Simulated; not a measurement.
# F12Ta2Ag, r2SCAN: a self-consistent calculation at fixed positions

Program: an electronic-structure code (development build), plane waves with its own PAW datasets. The cell is strained, with displaced atoms. It was generated, and needn't be a real material.

## Input

Lengths are in Å, energies in eV and positions fractional. Keys for the starting density, mixing and convergence are left out.

```yaml
crystal:
  lattice:
    - [9.089256, 0.10154, 0.012514]
    - [-1.310583, 2.89731, 4.598075]
    - [-0.162348, -2.709325, 4.65161]
  atoms:
    - { symbol: F, position: [0.134067, 0.728288, 0.252286] }
    - { symbol: F, position: [0.885326, 0.264779, 0.77278] }
    - { symbol: F, position: [0.200728, 0.301732, 0.601152] }
    - { symbol: F, position: [0.807672, 0.733228, 0.358437] }
    - { symbol: F, position: [0.438962, 0.744901, 0.274133] }
    - { symbol: F, position: [0.551409, 0.257313, 0.70688] }
    - { symbol: F, position: [0.362578, 0.245422, 0.197333] }
    - { symbol: F, position: [0.632235, 0.727378, 0.780406] }
    - { symbol: F, position: [0.098896, 0.272402, 0.169349] }
    - { symbol: F, position: [0.922227, 0.752348, 0.801783] }
    - { symbol: Ta, position: [0.277789, 0.516589, 0.221038] }
    - { symbol: Ta, position: [0.73085, 0.504832, 0.76491] }
    - { symbol: F, position: [0.280021, 0.742028, 0.820969] }
    - { symbol: F, position: [0.731434, 0.261829, 0.185784] }
    - { symbol: Ag, position: [0.995737, 0.995104, 0.993891] }
kpoints:
  mp_grid: { grid: [2, 4, 4], shift: [0.0, 0.5, 0.5] }
magnetization:
  spin_polarized: false
scf:
  occupations: { method: fermi_dirac }
  lower_state_search: "off"
hamiltonian:
  pseudopotentials: { kind: paw }
  xc: r2scan
basis:
  ecutwfc: 500
```

## Result

- Free energy: -37218.6072 eV per cell, -2481.2405 eV per atom (its zero depends on the PAW datasets)
- Energy extrapolated to zero smearing: -37218.5383 eV per cell
- Valence electrons: 129
- k-points at the start of the run: 16
- Spin: not polarised

Electrons near each atom are the smooth valence density's integral over a sphere (radii in Å: F 0.96, Ta 1.40, Ag 1.40). The spheres may overlap, only waves up to 11 Å⁻¹ are summed, and the values aren't ionic charges.

| Atom | Electrons |
|---|---|
| F 1 | 6.75 |
| F 2 | 6.77 |
| F 3 | 6.77 |
| F 4 | 6.72 |
| F 5 | 6.78 |
| F 6 | 6.68 |
| F 7 | 6.74 |
| F 8 | 6.84 |
| F 9 | 6.77 |
| F 10 | 6.76 |
| Ta 11 | 12.05 |
| Ta 12 | 11.74 |
| F 13 | 6.73 |
| F 14 | 6.68 |
| Ag 15 | 18.07 |

Long-wave Fourier components of the smooth valence density, as its integral over the cell times exp(-iG·r), in electrons:

| h k l | d, Å | Re | Im |
|---|---|---|---|
| 1 0 0 | 8.823 | 16.3 | -1.51 |
| 0 1 0 | 4.830 | -9.51 | 1.82 |
| 0 0 1 | 4.776 | 20.8 | -0.25 |
| 1 -1 0 | 4.739 | 18.0 | 1.25 |
| 0 1 1 | 4.627 | 13.0 | -0.45 |
| 2 0 0 | 4.412 | -9.59 | 2.93 |
| 1 -1 -1 | 4.377 | -8.83 | -0.92 |
| 1 0 1 | 4.348 | -9.09 | 0.58 |
| 1 0 -1 | 4.066 | 40.2 | -1.45 |
| 1 1 0 | 3.867 | 14.0 | 1.66 |
| 1 1 1 | 3.865 | 37.9 | -0.34 |
| 2 -1 0 | 3.729 | 37.0 | 3.10 |
| 2 -1 -1 | 3.464 | 22.6 | 0.42 |
| 2 0 1 | 3.378 | 16.8 | 7.22 |

This state isn't known to be the ground state.
